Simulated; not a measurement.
# S9, r2SCAN: a self-consistent calculation at fixed positions

Program: an electronic-structure code (development build), plane waves with its own PAW datasets. The cell is a slab in vacuum. It was generated, and needn't be a real material.

## Input

Lengths are in Å, energies in eV and positions fractional. Keys for the starting density, mixing and convergence are left out.

```yaml
crystal:
  lattice:
    - [4.25584, 0.0, 0.0]
    - [-0.107155, 7.15414, 0.0]
    - [0.0, 0.0, 13.755622]
  atoms:
    - { symbol: S, position: [0.616908, 0.905115, 0.103486] }
    - { symbol: S, position: [0.221128, 0.907208, 0.229384] }
    - { symbol: S, position: [0.86895, 0.721655, 0.209137] }
    - { symbol: S, position: [0.391188, 0.378091, 0.118321] }
    - { symbol: S, position: [0.718514, 0.439473, 0.00136] }
    - { symbol: S, position: [0.984796, 0.273223, 0.000498] }
    - { symbol: S, position: [0.083141, 0.246087, 0.386547] }
    - { symbol: S, position: [0.766989, 0.265298, 0.278193] }
    - { symbol: S, position: [0.456272, 0.461534, 0.326306] }
kpoints:
  mp_grid: { grid: [4, 3, 1], shift: [0.5, 0.0, 0.0] }
magnetization:
  spin_polarized: false
scf:
  occupations: { method: fermi_dirac }
  lower_state_search: "off"
hamiltonian:
  pseudopotentials: { kind: paw }
  xc: r2scan
basis:
  ecutwfc: 500
```

## Result

- Free energy: -8147.8538 eV per cell, -905.3171 eV per atom (its zero depends on the PAW datasets)
- Energy extrapolated to zero smearing: -8147.8527 eV per cell
- Valence electrons: 54
- k-points at the start of the run: 6
- Spin: not polarised

Electrons near each atom are the smooth valence density's integral over a sphere (radii in Å: S 1.32). The spheres may overlap, only waves up to 11 Å⁻¹ are summed, and the values aren't ionic charges.

| Atom | Electrons |
|---|---|
| S 1 | 5.11 |
| S 2 | 5.32 |
| S 3 | 5.37 |
| S 4 | 5.25 |
| S 5 | 6.10 |
| S 6 | 5.97 |
| S 7 | 5.35 |
| S 8 | 5.57 |
| S 9 | 5.32 |

Long-wave Fourier components of the smooth valence density, as its integral over the cell times exp(-iG·r), in electrons:

| h k l | d, Å | Re | Im |
|---|---|---|---|
| 0 0 1 | 13.756 | 14.5 | -33.3 |
| 0 1 0 | 7.154 | -6.94 | -11.2 |
| 0 0 2 | 6.878 | -4.29 | -3.03 |
| 0 1 1 | 6.347 | -4.54 | 1.05 |
| 0 1 -1 | 6.347 | 0.28 | -1.63 |
| 0 1 2 | 4.958 | 4.50 | -11.7 |
| 0 1 -2 | 4.958 | -12.7 | -3.17 |
| 0 0 3 | 4.585 | 8.03 | 0.00 |
| 1 0 0 | 4.255 | 0.52 | 4.13 |
| 1 0 1 | 4.065 | -1.07 | 6.90 |
| 1 0 -1 | 4.065 | -1.90 | 4.38 |
| 0 1 3 | 3.860 | -11.7 | -10.7 |
| 0 1 -3 | 3.860 | -3.18 | -12.5 |
| 1 -1 0 | 3.682 | 3.53 | 0.41 |

This state isn't known to be the ground state.
